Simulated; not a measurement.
# Li2Co2F8, PBEsol: a self-consistent calculation at fixed positions

Program: an electronic-structure code (development build), plane waves with its own PAW datasets. The cell matches entry 1000261 of the Crystallography Open Database, at 1.043 times its volume per atom.

## Input

Lengths are in Å, energies in eV and positions fractional. Keys for the starting density, mixing and convergence are left out.

```yaml
crystal:
  lattice:
    - [5.50596304, 0.0, 0.0]
    - [0.0, 4.71154514, 0.0]
    - [-2.30563723, 0.0, 5.11976683]
  symmetry: { detect: false, time_reversal: true }
  atoms:
    - { symbol: Li, position: [0.5, 0.5, 0.0] }
    - { symbol: Li, position: [0.5, 0.0, 0.5] }
    - { symbol: Co, position: [0.0, 0.0, 0.0], spin: 3.0 }
    - { symbol: Co, position: [0.0, 0.5, 0.5], spin: 3.0 }
    - { symbol: F, position: [0.8532, 0.7924, 0.6668] }
    - { symbol: F, position: [0.1468, 0.2924, 0.8332] }
    - { symbol: F, position: [0.1468, 0.2076, 0.3332] }
    - { symbol: F, position: [0.8532, 0.7076, 0.1668] }
    - { symbol: F, position: [0.3249, 0.6844, 0.6239] }
    - { symbol: F, position: [0.6751, 0.1844, 0.8761] }
    - { symbol: F, position: [0.6751, 0.3156, 0.3761] }
    - { symbol: F, position: [0.3249, 0.8156, 0.1239] }
kpoints:
  mp_grid: { grid: [4, 4, 4], shift: [0.5, 0.0, 0.5] }
magnetization:
  spin_polarized: true
scf:
  occupations: { method: fermi_dirac }
  lower_state_search: standard
hamiltonian:
  pseudopotentials: { kind: paw }
  xc: pbesol
basis:
  ecutwfc: 420
```

## Result

- Free energy: -16998.9915 eV per cell, -1416.5826 eV per atom (its zero depends on the PAW datasets)
- Energy extrapolated to zero smearing: -16998.8687 eV per cell
- Valence electrons: 96
- k-points at the start of the run: 32
- Spin: collinear
- Total spin moment of the cell: about 0.0 μB

Electrons near each atom are the smooth valence density's integral over a sphere (radii in Å: Li 1.40, Co 1.39, F 0.96). The spheres may overlap, only waves up to 11 Å⁻¹ are summed, and the values aren't ionic charges. The spin moments are the program's own, from other spheres that don't overlap.

| Atom | Electrons | Spin moment, μB |
|---|---|---|
| Li 1 | 3.23 | 0.00 |
| Li 2 | 3.23 | 0.00 |
| Co 3 | 17.07 | 2.83 |
| Co 4 | 17.07 | -2.83 |
| F 5 | 6.69 | 0.01 |
| F 6 | 6.69 | -0.01 |
| F 7 | 6.69 | 0.01 |
| F 8 | 6.69 | -0.01 |
| F 9 | 6.68 | -0.18 |
| F 10 | 6.68 | 0.18 |
| F 11 | 6.68 | -0.18 |
| F 12 | 6.68 | 0.18 |

Long-wave Fourier components of the smooth valence density, as its integral over the cell times exp(-iG·r), in electrons:

| h k l | d, Å | Re | Im |
|---|---|---|---|
| 1 0 0 | 5.020 | 28.6 | 0.00 |
| 0 1 1 | 3.467 | 25.7 | 0.00 |
| 0 1 -1 | 3.467 | 25.7 | 0.00 |
| 1 1 0 | 3.436 | 1.15 | 0.00 |
| 1 -1 0 | 3.436 | -1.15 | 0.00 |
| 1 1 -1 | 3.316 | 34.5 | 0.00 |
| 1 -1 -1 | 3.316 | 34.5 | 0.00 |
| 1 0 -2 | 2.791 | 17.8 | 0.00 |
| 0 0 2 | 2.560 | 16.3 | 0.00 |
| 1 1 1 | 2.541 | 13.2 | 0.00 |
| 1 -1 1 | 2.541 | 13.2 | 0.00 |
| 2 0 0 | 2.510 | 8.88 | 0.00 |
| 1 1 -2 | 2.401 | 5.83 | 0.00 |
| 1 -1 -2 | 2.401 | -5.83 | 0.00 |

This state isn't known to be the ground state.
